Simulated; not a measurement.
# PtO6Ba2Ni, r2SCAN: a self-consistent calculation at fixed positions

Program: an electronic-structure code (development build), plane waves with its own PAW datasets. The cell is a known structure type with other elements put in, then strained and with its atoms displaced. It was generated, and needn't be a real material.

## Input

Lengths are in Å, energies in eV and positions fractional. Keys for the starting density, mixing and convergence are left out.

```yaml
crystal:
  lattice:
    - [2.952201, 3.009989, 4.174649]
    - [2.942491, -3.003185, 4.19349]
    - [5.9196, 0.01276, 0.01647]
  atoms:
    - { symbol: Pt, position: [0.501079, 0.492245, 0.967721] }
    - { symbol: O, position: [0.171428, 0.7257, 0.339995] }
    - { symbol: O, position: [0.753759, 0.260691, 0.707596] }
    - { symbol: O, position: [0.769716, 0.246643, 0.232492] }
    - { symbol: O, position: [0.202658, 0.749534, 0.777135] }
    - { symbol: Ba, position: [0.714133, 0.766506, 0.305906] }
    - { symbol: Ba, position: [0.225229, 0.284495, 0.737049] }
    - { symbol: Ni, position: [0.994454, 0.009532, 0.479698] }
    - { symbol: O, position: [0.267468, 0.242379, 0.228883] }
    - { symbol: O, position: [0.739645, 0.816805, 0.695828] }
kpoints:
  mp_grid: { grid: [4, 4, 4], shift: [0.5, 0.5, 0.5] }
magnetization:
  spin_polarized: false
scf:
  occupations: { method: fermi_dirac }
  lower_state_search: "off"
hamiltonian:
  pseudopotentials: { kind: paw }
  xc: r2scan
basis:
  ecutwfc: 500
```

## Result

- Free energy: -33720.6852 eV per cell, -3372.0685 eV per atom (its zero depends on the PAW datasets)
- Energy extrapolated to zero smearing: -33720.5458 eV per cell
- Valence electrons: 92
- k-points at the start of the run: 32
- Spin: not polarised

Electrons near each atom are the smooth valence density's integral over a sphere (radii in Å: Pt 1.40, O 0.95, Ba 1.40, Ni 1.38). The spheres may overlap, only waves up to 11 Å⁻¹ are summed, and the values aren't ionic charges.

| Atom | Electrons |
|---|---|
| Pt 1 | 16.77 |
| O 2 | 5.57 |
| O 3 | 5.58 |
| O 4 | 5.54 |
| O 5 | 5.54 |
| Ba 6 | 7.39 |
| Ba 7 | 7.36 |
| Ni 8 | 18.03 |
| O 9 | 5.59 |
| O 10 | 5.56 |

Long-wave Fourier components of the smooth valence density, as its integral over the cell times exp(-iG·r), in electrons:

| h k l | d, Å | Re | Im |
|---|---|---|---|
| 0 1 0 | 4.889 | 2.01 | -2.04 |
| 1 0 0 | 4.871 | 4.94 | 1.46 |
| 0 0 1 | 4.830 | -8.12 | 1.57 |
| 1 1 1 | 4.829 | -1.81 | 1.55 |
| 1 0 1 | 4.226 | -27.2 | -6.96 |
| 0 1 1 | 4.211 | -28.5 | -8.96 |
| 1 1 0 | 4.176 | 27.0 | 5.69 |
| 1 -1 0 | 3.007 | 21.3 | 2.05 |
| 0 1 -1 | 2.975 | -21.0 | -0.28 |
| 1 2 1 | 2.969 | -21.5 | -2.44 |
| 2 1 1 | 2.966 | -20.8 | -6.60 |
| 1 0 -1 | 2.961 | -22.9 | 0.75 |
| 1 1 2 | 2.960 | 20.2 | 8.26 |
| 1 -1 1 | 2.558 | -4.42 | -2.75 |

This state isn't known to be the ground state.
